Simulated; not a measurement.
# B2Co3Hf, LDA with spin-orbit coupling: a self-consistent calculation at fixed positions

Program: an electronic-structure code (development build), plane waves with its own PAW datasets. The cell is strained, with displaced atoms. It was generated, and needn't be a real material.

## Input

Lengths are in Å, energies in eV and positions fractional. Keys for the starting density, mixing and convergence are left out.

```yaml
crystal:
  lattice:
    - [2.598847, 4.416853, -0.114932]
    - [-2.328708, 4.260889, -0.080277]
    - [-0.021738, -0.070696, 3.072119]
  atoms:
    - { symbol: B, position: [0.316838, 0.313073, 0.061561] }
    - { symbol: B, position: [0.703492, 0.632579, 0.020397] }
    - { symbol: Co, position: [0.533273, 0.49152, 0.464817], spin: 3, spin_axis: [-0.00707, -0.02301, 0.99971] }
    - { symbol: Co, position: [0.451116, 0.993754, 0.496208], spin: 3, spin_axis: [-0.00707, -0.02301, 0.99971] }
    - { symbol: Co, position: [0.972836, 0.466751, 0.454393], spin: 3, spin_axis: [-0.00707, -0.02301, 0.99971] }
    - { symbol: Hf, position: [0.018054, 0.030576, 0.036802] }
kpoints:
  mp_grid: { grid: [4, 4, 6], shift: [0.5, 0.0, 0.0] }
magnetization:
  noncollinear: true
  spin_orbit: true
scf:
  occupations: { method: fermi_dirac }
hamiltonian:
  pseudopotentials: { kind: paw_fr }
  xc: lda
basis:
  ecutwfc: 420
```

## Result

- Free energy: -30984.5726 eV per cell, -5164.0954 eV per atom (its zero depends on the PAW datasets)
- Energy extrapolated to zero smearing: -30984.5207 eV per cell
- Valence electrons: 83
- k-points at the start of the run: 96
- Spin: spinor wavefunctions, with every site's spin moment under 0.01 μB

Electrons near each atom are the smooth valence density's integral over a sphere (radii in Å: B 1.15, Co 1.39, Hf 1.40). The spheres may overlap, only waves up to 11 Å⁻¹ are summed, and the values aren't ionic charges.

| Atom | Electrons |
|---|---|
| B 1 | 3.01 |
| B 2 | 3.36 |
| Co 3 | 17.47 |
| Co 4 | 17.57 |
| Co 5 | 17.95 |
| Hf 6 | 24.20 |

Long-wave Fourier components of the smooth valence density, as its integral over the cell times exp(-iG·r), in electrons:

| h k l | d, Å | Re | Im |
|---|---|---|---|
| 1 0 0 | 4.397 | 5.67 | -1.19 |
| 1 1 0 | 4.329 | 4.70 | -19.3 |
| 0 1 0 | 4.168 | 4.08 | -7.58 |
| 0 0 1 | 3.070 | -17.6 | -11.7 |
| 2 1 0 | 2.560 | 4.56 | -1.18 |
| 1 1 -1 | 2.559 | 25.8 | 7.24 |
| 1 0 -1 | 2.557 | 24.9 | 1.51 |
| 0 1 -1 | 2.485 | 25.4 | -2.74 |
| 1 0 1 | 2.478 | 25.1 | -5.96 |
| 1 -1 0 | 2.460 | 5.37 | -4.78 |
| 0 1 1 | 2.458 | 21.8 | 1.73 |
| 1 1 1 | 2.453 | 19.9 | 2.83 |
| 1 2 0 | 2.424 | 2.48 | -3.40 |
| 2 0 0 | 2.198 | 39.6 | 2.35 |

This state isn't known to be the ground state.
